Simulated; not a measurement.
# TbSi2Cu2, r2SCAN: a self-consistent calculation at fixed positions

Program: an electronic-structure code (development build), plane waves with its own PAW datasets. The cell is a known structure type with other elements put in, then strained and with its atoms displaced. It was generated, and needn't be a real material.

## Input

Lengths are in Å, energies in eV and positions fractional. Keys for the starting density, mixing and convergence are left out.

```yaml
crystal:
  lattice:
    - [0.076807, 3.998753, -0.007626]
    - [4.014033, 0.076807, 0.076058]
    - [1.946685, 2.047679, -5.017772]
  atoms:
    - { symbol: Tb, position: [0.967281, 0.993174, 0.018721] }
    - { symbol: Si, position: [0.385286, 0.376428, 0.224531] }
    - { symbol: Si, position: [0.620526, 0.6019, 0.803599] }
    - { symbol: Cu, position: [0.726071, 0.26597, 0.502276] }
    - { symbol: Cu, position: [0.248329, 0.767501, 0.500447] }
kpoints:
  mp_grid: { grid: [5, 5, 4], shift: [0.5, 0.0, 0.0] }
magnetization:
  spin_polarized: false
scf:
  occupations: { method: fermi_dirac, width: 0.1201 }
  lower_state_search: standard
hamiltonian:
  pseudopotentials: { kind: paw }
  xc: r2scan
basis:
  ecutwfc: 500
```

## Result

- Free energy: -24494.3889 eV per cell, -4898.8778 eV per atom (its zero depends on the PAW datasets)
- Energy extrapolated to zero smearing: -24494.3048 eV per cell
- Valence electrons: 65
- k-points at the start of the run: 51
- Spin: not polarised

Electrons near each atom are the smooth valence density's integral over a sphere (radii in Å: Tb 1.40, Si 1.40, Cu 1.40). The spheres may overlap, only waves up to 11 Å⁻¹ are summed, and the values aren't ionic charges.

| Atom | Electrons |
|---|---|
| Tb 1 | 16.85 |
| Si 2 | 3.79 |
| Si 3 | 3.69 |
| Cu 4 | 18.65 |
| Cu 5 | 18.65 |

Long-wave Fourier components of the smooth valence density, as its integral over the cell times exp(-iG·r), in electrons:

| h k l | d, Å | Re | Im |
|---|---|---|---|
| 0 0 1 | 5.049 | -17.6 | -1.65 |
| 0 1 0 | 3.777 | 10.9 | 0.37 |
| 1 0 1 | 3.722 | 12.4 | 1.67 |
| 1 0 0 | 3.710 | 8.22 | 2.63 |
| 0 1 1 | 3.678 | 10.4 | -0.95 |
| 1 1 1 | 2.887 | -15.5 | 2.34 |
| 1 -1 0 | 2.778 | -15.2 | -3.61 |
| 0 1 -1 | 2.628 | 10.5 | 1.78 |
| 1 0 2 | 2.581 | 8.96 | -0.48 |
| 1 0 -1 | 2.568 | 12.2 | 3.44 |
| 1 1 0 | 2.533 | 36.5 | 1.81 |
| 0 1 2 | 2.530 | 9.96 | -1.92 |
| 0 0 2 | 2.525 | 35.4 | -2.59 |
| 1 1 2 | 2.480 | 36.5 | -1.03 |

This state isn't known to be the ground state.
